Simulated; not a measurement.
# PtCoF6, PBE +U: a self-consistent calculation at fixed positions

Program: an electronic-structure code (development build), plane waves with its own PAW datasets. The cell is strained, with displaced atoms. It was generated, and needn't be a real material.

## Input

Lengths are in Å, energies in eV and positions fractional. Keys for the starting density, mixing and convergence are left out.

```yaml
crystal:
  lattice:
    - [4.942105, 0.002555, -0.014414]
    - [-2.46884, 4.211927, -0.001918]
    - [-0.014746, -2.8185, 4.542879]
  atoms:
    - { symbol: Pt, position: [0.005027, 0.012378, 0.001507] }
    - { symbol: Co, position: [0.500315, 0.004525, 0.486344] }
    - { symbol: F, position: [0.256244, 0.902496, 0.777542] }
    - { symbol: F, position: [0.848645, 0.108342, 0.775083] }
    - { symbol: F, position: [0.620897, 0.494887, 0.740765] }
    - { symbol: F, position: [0.781134, 0.143062, 0.248887] }
    - { symbol: F, position: [0.109509, 0.890922, 0.239411] }
    - { symbol: F, position: [0.350901, 0.478222, 0.248109] }
kpoints:
  mp_grid: { grid: [5, 5, 4], shift: [0.0, 0.0, 0.5] }
magnetization:
  spin_polarized: true
scf:
  occupations: { method: fermi_dirac, width: 0.037 }
hamiltonian:
  pseudopotentials: { kind: paw }
  xc: pbe
  hubbard: { projectors: atomic, sites: [{ species: Co, l: d, u_eff: 1.03 }] }
basis:
  ecutwfc: 420
```

## Result

- Free energy: -22492.2654 eV per cell, -2811.5332 eV per atom (its zero depends on the PAW datasets)
- Energy extrapolated to zero smearing: -22492.2654 eV per cell
- Valence electrons: 77
- k-points at the start of the run: 50
- Spin: collinear
- Total spin moment of the cell: about 3.0 μB

Electrons near each atom are the smooth valence density's integral over a sphere (radii in Å: Pt 1.40, Co 1.39, F 0.96). The spheres may overlap, only waves up to 11 Å⁻¹ are summed, and the values aren't ionic charges. The spin moments are the program's own, from other spheres that don't overlap.

| Atom | Electrons | Spin moment, μB |
|---|---|---|
| Pt 1 | 18.93 | 0.04 |
| Co 2 | 16.81 | 2.45 |
| F 3 | 6.81 | 0.04 |
| F 4 | 6.89 | 0.03 |
| F 5 | 6.77 | 0.05 |
| F 6 | 6.83 | 0.04 |
| F 7 | 6.86 | 0.04 |
| F 8 | 6.87 | 0.03 |

Eigenvalues of the Hubbard occupation matrices (spin up; spin down):

- Co 2 3d: 0.98 0.99 1.00 1.00 1.00; 0.11 0.17 0.20 0.98 0.99

Long-wave Fourier components of the smooth valence density, as the integral over the cell of the density times exp(-iG·r), in electrons:

| h k l | d, Å | Re | Im |
|---|---|---|---|
| 0 0 1 | 4.537 | 1.72 | -1.48 |
| 1 -1 0 | 4.070 | 0.84 | 0.15 |
| 1 0 0 | 4.061 | 0.31 | -0.09 |
| 0 1 -1 | 4.030 | 2.62 | -0.10 |
| 1 0 -1 | 3.626 | 32.2 | 1.13 |
| 1 -1 1 | 3.607 | 30.5 | 0.81 |
| 0 1 0 | 3.575 | 31.2 | -3.52 |
| 1 -1 -1 | 2.663 | 15.3 | 0.89 |
| 0 1 -2 | 2.653 | 15.8 | -3.74 |
| 1 0 1 | 2.651 | 17.0 | -2.89 |
| 2 -1 0 | 2.471 | 6.26 | -0.49 |
| 1 1 -1 | 2.443 | 8.63 | -1.76 |
| 1 -2 1 | 2.441 | 5.29 | 2.18 |
| 1 0 -2 | 2.302 | -3.71 | 0.74 |

This state isn't known to be the ground state.
